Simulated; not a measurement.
# PrBr, r2SCAN: a self-consistent calculation at fixed positions

Program: an electronic-structure code (development build), plane waves with its own PAW datasets. The cell is a known structure type with other elements put in, at an estimated volume. It was generated, and needn't be a real material.

## Input

Lengths are in Å, energies in eV and positions fractional. Keys for the starting density, mixing and convergence are left out.

```yaml
crystal:
  lattice:
    - [0.0, 3.159926, 3.159926]
    - [3.159926, 0.0, 3.159926]
    - [3.159926, 3.159926, 0.0]
  atoms:
    - { symbol: Pr, position: [0.0, 0.0, 0.0] }
    - { symbol: Br, position: [0.5, 0.5, 0.5] }
kpoints:
  mp_grid: { grid: [5, 5, 5], shift: [0.0, 0.0, 0.0] }
magnetization:
  spin_polarized: false
scf:
  occupations: { method: fermi_dirac, width: 0.0395 }
  lower_state_search: standard
hamiltonian:
  pseudopotentials: { kind: paw }
  xc: r2scan
basis:
  ecutwfc: 500
```

## Result

- Free energy: -9742.4651 eV per cell, -4871.2325 eV per atom (its zero depends on the PAW datasets)
- Energy extrapolated to zero smearing: -9742.4184 eV per cell
- Valence electrons: 20
- k-points at the start of the run: 63 (the crystal's symmetry wasn't imposed)
- Spin: not polarised

Electrons near each atom are the smooth valence density's integral over a sphere (radii in Å: Pr 1.40, Br 1.40). The spheres may overlap, only waves up to 11 Å⁻¹ are summed, and the values aren't ionic charges.

| Atom | Electrons |
|---|---|
| Pr 1 | 10.43 |
| Br 2 | 6.16 |

Long-wave Fourier components of the smooth valence density, as its integral over the cell times exp(-iG·r), in electrons:

| h k l | d, Å | Re | Im |
|---|---|---|---|
| 0 0 1 | 3.649 | 3.29 | 0.00 |
| 0 1 0 | 3.649 | 3.33 | 0.00 |
| 1 0 0 | 3.649 | 3.29 | 0.00 |
| 1 1 1 | 3.649 | 3.29 | 0.00 |
| 0 1 1 | 3.160 | 9.10 | 0.00 |
| 1 0 1 | 3.160 | 9.10 | 0.00 |
| 1 1 0 | 3.160 | 9.10 | 0.00 |
| 0 1 -1 | 2.234 | 4.70 | 0.00 |
| 1 0 -1 | 2.234 | 4.70 | 0.00 |
| 1 1 2 | 2.234 | 4.70 | 0.00 |
| 1 2 1 | 2.234 | 4.70 | 0.00 |
| 1 -1 0 | 2.234 | 4.70 | 0.00 |
| 2 1 1 | 2.234 | 4.70 | 0.00 |
| 0 1 2 | 1.905 | 1.64 | 0.00 |

This state isn't known to be the ground state.
